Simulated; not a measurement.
# Sr4Te4, a composed functional: a self-consistent calculation at fixed positions

Program: an electronic-structure code (development build), plane waves with its own PAW datasets. The cell is strained, with displaced atoms. It was generated, and needn't be a real material.

## Input

Lengths are in Å, energies in eV and positions fractional. Keys for the starting density, mixing and convergence are left out.

```yaml
crystal:
  lattice:
    - [-6.479352, -0.042152, 0.016184]
    - [-0.016184, -0.042243, 6.543982]
    - [3.273736, 6.515535, 3.221656]
  atoms:
    - { symbol: Sr, position: [0.997834, 0.006823, 0.997479] }
    - { symbol: Sr, position: [0.494915, 0.499908, 0.002302] }
    - { symbol: Sr, position: [0.751476, 0.757944, 0.492093] }
    - { symbol: Sr, position: [0.253321, 0.244601, 0.509908] }
    - { symbol: Te, position: [0.74576, 0.247828, 0.490756] }
    - { symbol: Te, position: [0.240728, 0.7591, 0.487206] }
    - { symbol: Te, position: [0.008099, 0.49643, 0.000659] }
    - { symbol: Te, position: [0.489637, 0.001832, 0.986708] }
kpoints:
  mp_grid: { grid: [3, 3, 3], shift: [0.0, 0.0, 0.0] }
magnetization:
  spin_polarized: false
scf:
  occupations: { method: gaussian, width: 0.1678 }
  lower_state_search: "off"
hamiltonian:
  pseudopotentials: { kind: paw }
  xc: { exchange: { pbe: 0.77, rpw86: 0.23 }, correlation: pbesol }
basis:
  ecutwfc: 420
```

## Result

- Free energy: -42260.9900 eV per cell, -5282.6237 eV per atom (its zero depends on the PAW datasets)
- Energy extrapolated to zero smearing: -42260.9900 eV per cell
- Valence electrons: 104
- k-points at the start of the run: 14
- Spin: not polarised

Electrons near each atom are the smooth valence density's integral over a sphere (radii in Å: Sr 1.40, Te 1.40). The spheres may overlap, only waves up to 11 Å⁻¹ are summed, and the values aren't ionic charges.

| Atom | Electrons |
|---|---|
| Sr 1 | 8.05 |
| Sr 2 | 8.05 |
| Sr 3 | 8.04 |
| Sr 4 | 8.06 |
| Te 5 | 14.30 |
| Te 6 | 14.29 |
| Te 7 | 14.28 |
| Te 8 | 14.31 |

Long-wave Fourier components of the smooth valence density, as its integral over the cell times exp(-iG·r), in electrons:

| h k l | d, Å | Re | Im |
|---|---|---|---|
| 0 0 1 | 6.515 | 0.04 | -0.73 |
| 0 1 0 | 5.878 | 1.62 | -0.84 |
| 1 0 -1 | 5.831 | -0.90 | -0.75 |
| 0 1 1 | 5.817 | -0.50 | 0.61 |
| 1 0 0 | 5.772 | 0.38 | -1.73 |
| 1 1 0 | 4.615 | 0.02 | 0.54 |
| 1 -1 -1 | 4.593 | 0.00 | 1.44 |
| 1 1 -1 | 3.799 | -22.0 | 1.54 |
| 1 -1 -2 | 3.754 | -21.7 | 3.99 |
| 1 -1 0 | 3.754 | -21.7 | -1.06 |
| 1 1 1 | 3.734 | -21.6 | -3.51 |
| 0 1 -1 | 3.640 | -2.19 | -1.66 |
| 1 0 -2 | 3.629 | 1.11 | 0.21 |
| 0 1 2 | 3.597 | -0.63 | 1.68 |

This state isn't known to be the ground state.
